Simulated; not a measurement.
# Si2Ce, PBE: a self-consistent calculation at fixed positions

Program: an electronic-structure code (development build), plane waves with its own PAW datasets. The cell is a known structure type with other elements put in, then strained and with its atoms displaced. It was generated, and needn't be a real material.

## Input

Lengths are in Å, energies in eV and positions fractional. Keys for the starting density, mixing and convergence are left out.

```yaml
crystal:
  lattice:
    - [2.029111, 3.292467, 0.011378]
    - [-1.922865, 3.231126, -0.000836]
    - [0.013146, 0.00655, 4.059087]
  atoms:
    - { symbol: Si, position: [0.33615, 0.321975, 0.511962] }
    - { symbol: Si, position: [0.63852, 0.674636, 0.488609] }
    - { symbol: Ce, position: [0.931694, 0.071818, 0.984113] }
kpoints:
  mp_grid: { grid: [5, 5, 5], shift: [0.5, 0.5, 0.5] }
magnetization:
  spin_polarized: false
scf:
  occupations: { method: fermi_dirac }
  lower_state_search: "off"
hamiltonian:
  pseudopotentials: { kind: paw }
  xc: pbe
basis:
  ecutwfc: 420
```

## Result

- Free energy: -7848.4234 eV per cell, -2616.1411 eV per atom (its zero depends on the PAW datasets)
- Energy extrapolated to zero smearing: -7848.3722 eV per cell
- Valence electrons: 20
- k-points at the start of the run: 63
- Spin: not polarised

Electrons near each atom are the smooth valence density's integral over a sphere (radii in Å: Si 1.40, Ce 1.40). The spheres may overlap, only waves up to 11 Å⁻¹ are summed, and the values aren't ionic charges.

| Atom | Electrons |
|---|---|
| Si 1 | 4.05 |
| Si 2 | 4.04 |
| Ce 3 | 9.55 |

Long-wave Fourier components of the smooth valence density, as its integral over the cell times exp(-iG·r), in electrons:

| h k l | d, Å | Re | Im |
|---|---|---|---|
| 0 0 1 | 4.059 | 2.81 | 0.71 |
| 1 0 0 | 3.427 | 3.29 | 2.24 |
| 0 1 0 | 3.332 | 3.56 | -2.42 |
| 1 1 0 | 3.261 | 3.96 | -0.24 |
| 1 0 1 | 2.628 | 3.94 | 1.82 |
| 1 0 -1 | 2.610 | 3.97 | 1.16 |
| 0 1 -1 | 2.580 | 3.29 | -1.73 |
| 0 1 1 | 2.571 | 3.74 | -1.12 |
| 1 1 1 | 2.546 | 3.67 | 0.29 |
| 1 1 -1 | 2.538 | 3.79 | -0.33 |
| 0 0 2 | 2.030 | 1.60 | 0.29 |
| 1 -1 0 | 1.975 | 0.92 | 1.07 |
| 2 1 0 | 1.931 | 1.09 | 0.47 |
| 1 2 0 | 1.879 | 0.76 | -0.50 |

This state isn't known to be the ground state.
